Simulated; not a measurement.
# Se4Tl2Ni4, r2SCAN: a self-consistent calculation at fixed positions

Program: an electronic-structure code (development build), plane waves with its own PAW datasets. The cell is strained, with displaced atoms. It was generated, and needn't be a real material.

## Input

Lengths are in Å, energies in eV and positions fractional. Keys for the starting density, mixing and convergence are left out.

```yaml
crystal:
  lattice:
    - [-0.06023, 7.624391, 0.157444]
    - [3.875381, -0.030115, -0.195017]
    - [2.259022, 1.755251, -6.962562]
  atoms:
    - { symbol: Se, position: [0.155095, 0.380505, 0.281724] }
    - { symbol: Se, position: [0.670499, 0.370087, 0.273399] }
    - { symbol: Se, position: [0.293408, 0.646589, 0.714024] }
    - { symbol: Se, position: [0.822428, 0.620006, 0.696203] }
    - { symbol: Tl, position: [0.004937, 0.048121, 0.987582] }
    - { symbol: Tl, position: [0.502566, 0.954691, 0.022527] }
    - { symbol: Ni, position: [0.409972, 0.244655, 0.505578] }
    - { symbol: Ni, position: [0.859072, 0.255537, 0.488345] }
    - { symbol: Ni, position: [0.129777, 0.78658, 0.48243] }
    - { symbol: Ni, position: [0.623006, 0.712848, 0.493811] }
kpoints:
  mp_grid: { grid: [3, 5, 3], shift: [0.0, 0.5, 0.0] }
magnetization:
  spin_polarized: false
scf:
  occupations: { method: fermi_dirac }
  lower_state_search: "off"
hamiltonian:
  pseudopotentials: { kind: paw }
  xc: r2scan
basis:
  ecutwfc: 500
```

## Result

- Free energy: -68213.0907 eV per cell, -6821.3091 eV per atom (its zero depends on the PAW datasets)
- Energy extrapolated to zero smearing: -68212.9219 eV per cell
- Valence electrons: 162
- k-points at the start of the run: 23
- Spin: not polarised

Electrons near each atom are the smooth valence density's integral over a sphere (radii in Å: Se 1.40, Tl 1.40, Ni 1.38). The spheres may overlap, only waves up to 11 Å⁻¹ are summed, and the values aren't ionic charges.

| Atom | Electrons |
|---|---|
| Se 1 | 15.14 |
| Se 2 | 15.24 |
| Se 3 | 15.15 |
| Se 4 | 15.15 |
| Tl 5 | 11.19 |
| Tl 6 | 11.18 |
| Ni 7 | 17.69 |
| Ni 8 | 17.77 |
| Ni 9 | 17.76 |
| Ni 10 | 17.75 |

Long-wave Fourier components of the smooth valence density, as the integral over the cell of the density times exp(-iG·r), in electrons:

| h k l | d, Å | Re | Im |
|---|---|---|---|
| 1 0 0 | 7.418 | -0.38 | 3.16 |
| 0 0 1 | 6.875 | -58.5 | -4.62 |
| 1 0 1 | 5.750 | 4.90 | -2.97 |
| 1 0 -1 | 4.545 | -0.08 | -5.20 |
| 0 1 1 | 3.816 | -8.68 | -0.60 |
| 2 0 0 | 3.709 | -9.56 | -8.10 |
| 2 0 1 | 3.635 | -17.8 | -6.22 |
| 0 1 0 | 3.626 | -17.7 | -0.07 |
| 0 0 2 | 3.437 | 30.5 | -0.12 |
| 1 0 2 | 3.437 | -3.57 | 10.1 |
| 1 1 1 | 3.430 | -7.57 | -1.74 |
| 1 -1 0 | 3.391 | -5.34 | -5.03 |
| 1 -1 -1 | 3.358 | -1.41 | 11.9 |
| 1 1 0 | 3.139 | 7.22 | -7.07 |

This state isn't known to be the ground state. Spin polarisation was switched off, and a magnetic state may lie much lower.
